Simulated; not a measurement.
# Na6O5Pb, r2SCAN: a self-consistent calculation at fixed positions

Program: an electronic-structure code (development build), plane waves with its own PAW datasets. The cell matches entry 1528145 of the Crystallography Open Database, at 0.989 times its volume per atom.

## Input

Lengths are in Å, energies in eV and positions fractional. Keys for the starting density, mixing and convergence are left out.

```yaml
crystal:
  lattice:
    - [-3.83900342, 3.83900342, 2.76207006]
    - [3.83900342, -3.83900342, 2.76207006]
    - [3.83900342, 3.83900342, -2.76207006]
  atoms:
    - { symbol: Na, position: [0.283, 0.283, 0.586] }
    - { symbol: Na, position: [0.283, 0.697, 0.0] }
    - { symbol: Na, position: [0.697, 0.697, 0.414] }
    - { symbol: Na, position: [0.697, 0.283, 0.0] }
    - { symbol: O, position: [0.0, 0.272, 0.272] }
    - { symbol: O, position: [0.272, 0.0, 0.272] }
    - { symbol: O, position: [0.0, 0.728, 0.728] }
    - { symbol: O, position: [0.728, 0.0, 0.728] }
    - { symbol: O, position: [0.45, 0.45, 0.0] }
    - { symbol: Na, position: [0.75, 0.25, 0.5] }
    - { symbol: Na, position: [0.25, 0.75, 0.5] }
    - { symbol: Pb, position: [0.06, 0.06, 0.0] }
kpoints:
  mp_grid: { grid: [4, 4, 4], shift: [0.0, 0.0, 0.0] }
magnetization:
  spin_polarized: false
scf:
  occupations: { method: gaussian, width: 0.0178 }
  lower_state_search: "off"
hamiltonian:
  pseudopotentials: { kind: paw }
  xc: r2scan
basis:
  ecutwfc: 500
```

## Result

- Free energy: -23698.8249 eV per cell, -1974.9021 eV per atom (its zero depends on the PAW datasets)
- Energy extrapolated to zero smearing: -23698.8249 eV per cell
- Valence electrons: 98
- k-points at the start of the run: 13
- Spin: not polarised

Electrons near each atom are the smooth valence density's integral over a sphere (radii in Å: Na 1.40, O 0.95, Pb 1.40). The spheres may overlap, only waves up to 11 Å⁻¹ are summed, and the values aren't ionic charges.

| Atom | Electrons |
|---|---|
| Na 1 | 8.49 |
| Na 2 | 8.49 |
| Na 3 | 8.49 |
| Na 4 | 8.49 |
| O 5 | 5.68 |
| O 6 | 5.68 |
| O 7 | 5.68 |
| O 8 | 5.68 |
| O 9 | 5.66 |
| Na 10 | 8.64 |
| Na 11 | 8.64 |
| Pb 12 | 12.28 |

Long-wave Fourier components of the smooth valence density, as the integral over the cell of the density times exp(-iG·r), in electrons:

| h k l | d, Å | Re | Im |
|---|---|---|---|
| 0 1 -1 | 4.484 | 5.52 | -5.92 |
| 1 0 0 | 4.484 | 5.52 | -5.92 |
| 0 1 0 | 4.484 | 5.52 | -5.92 |
| 1 0 -1 | 4.484 | 5.52 | -5.92 |
| 1 -1 1 | 3.839 | 4.41 | 0.00 |
| 1 -1 -1 | 3.839 | 4.41 | 0.00 |
| 0 1 1 | 2.916 | -1.62 | -3.69 |
| 0 1 -2 | 2.916 | -1.62 | -3.69 |
| 1 0 1 | 2.916 | -1.62 | -3.69 |
| 1 0 -2 | 2.916 | -1.62 | -3.69 |
| 1 -2 1 | 2.916 | -1.62 | 3.69 |
| 2 -1 0 | 2.916 | -1.62 | -3.69 |
| 1 -2 0 | 2.916 | -1.62 | 3.69 |
| 2 -1 -1 | 2.916 | -1.62 | -3.69 |

This state isn't known to be the ground state.
